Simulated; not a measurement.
# Sc2Au2Si2, r2SCAN: a self-consistent calculation at fixed positions

Program: an electronic-structure code (development build), plane waves with its own PAW datasets. The cell is a known structure type with other elements put in, at an estimated volume, with no exact symmetry. It was generated, and needn't be a real material.

## Input

Lengths are in Å, energies in eV and positions fractional. Keys for the starting density, mixing and convergence are left out.

```yaml
crystal:
  lattice:
    - [4.20236373, 0.04980824, 0.06224005]
    - [-2.05804638, 3.73073945, -0.08544125]
    - [0.10052717, -0.1013099, 6.56514755]
  atoms:
    - { symbol: Sc, position: [0.026437, 0.008351, 0.492187] }
    - { symbol: Au, position: [0.648147, 0.3141, 0.221333] }
    - { symbol: Au, position: [0.660863, 0.313699, 0.781794] }
    - { symbol: Sc, position: [0.003002, 0.978268, 0.005782] }
    - { symbol: Si, position: [0.341943, 0.707662, 0.301909] }
    - { symbol: Si, position: [0.342582, 0.664934, 0.702699] }
kpoints:
  mp_grid: { grid: [5, 5, 3], shift: [0.0, 0.5, 0.0] }
magnetization:
  spin_polarized: false
scf:
  occupations: { method: cold, width: 0.0345 }
  lower_state_search: "off"
hamiltonian:
  pseudopotentials: { kind: paw }
  xc: r2scan
basis:
  ecutwfc: 500
```

## Result

- Free energy: -31890.6527 eV per cell, -5315.1088 eV per atom (its zero depends on the PAW datasets)
- Energy extrapolated to zero smearing: -31890.6525 eV per cell
- Valence electrons: 68
- k-points at the start of the run: 38
- Spin: not polarised

Electrons near each atom are the smooth valence density's integral over a sphere (radii in Å: Sc 1.40, Au 1.40, Si 1.40). The spheres may overlap, only waves up to 11 Å⁻¹ are summed, and the values aren't ionic charges.

| Atom | Electrons |
|---|---|
| Sc 1 | 9.67 |
| Au 2 | 18.20 |
| Au 3 | 18.16 |
| Sc 4 | 9.54 |
| Si 5 | 3.66 |
| Si 6 | 3.56 |

Long-wave Fourier components of the smooth valence density, as the integral over the cell of the density times exp(-iG·r), in electrons:

| h k l | d, Å | Re | Im |
|---|---|---|---|
| 0 0 1 | 6.561 | 4.52 | -0.84 |
| 0 1 0 | 3.753 | 2.65 | -21.6 |
| 1 0 0 | 3.704 | -2.72 | 18.3 |
| 1 -1 0 | 3.628 | -2.04 | -22.1 |
| 0 1 -1 | 3.302 | -1.75 | -3.07 |
| 0 0 2 | 3.280 | -12.1 | 0.71 |
| 1 0 1 | 3.242 | -2.71 | 5.88 |
| 1 -1 1 | 3.232 | -2.98 | -6.02 |
| 0 1 1 | 3.216 | -1.48 | -4.70 |
| 1 0 -1 | 3.209 | -1.54 | 5.32 |
| 1 -1 -1 | 3.121 | -1.24 | -3.63 |
| 0 1 -2 | 2.508 | 17.5 | 16.1 |
| 1 -1 2 | 2.485 | 20.6 | 12.5 |
| 1 0 2 | 2.470 | 20.4 | -14.7 |

This state isn't known to be the ground state.
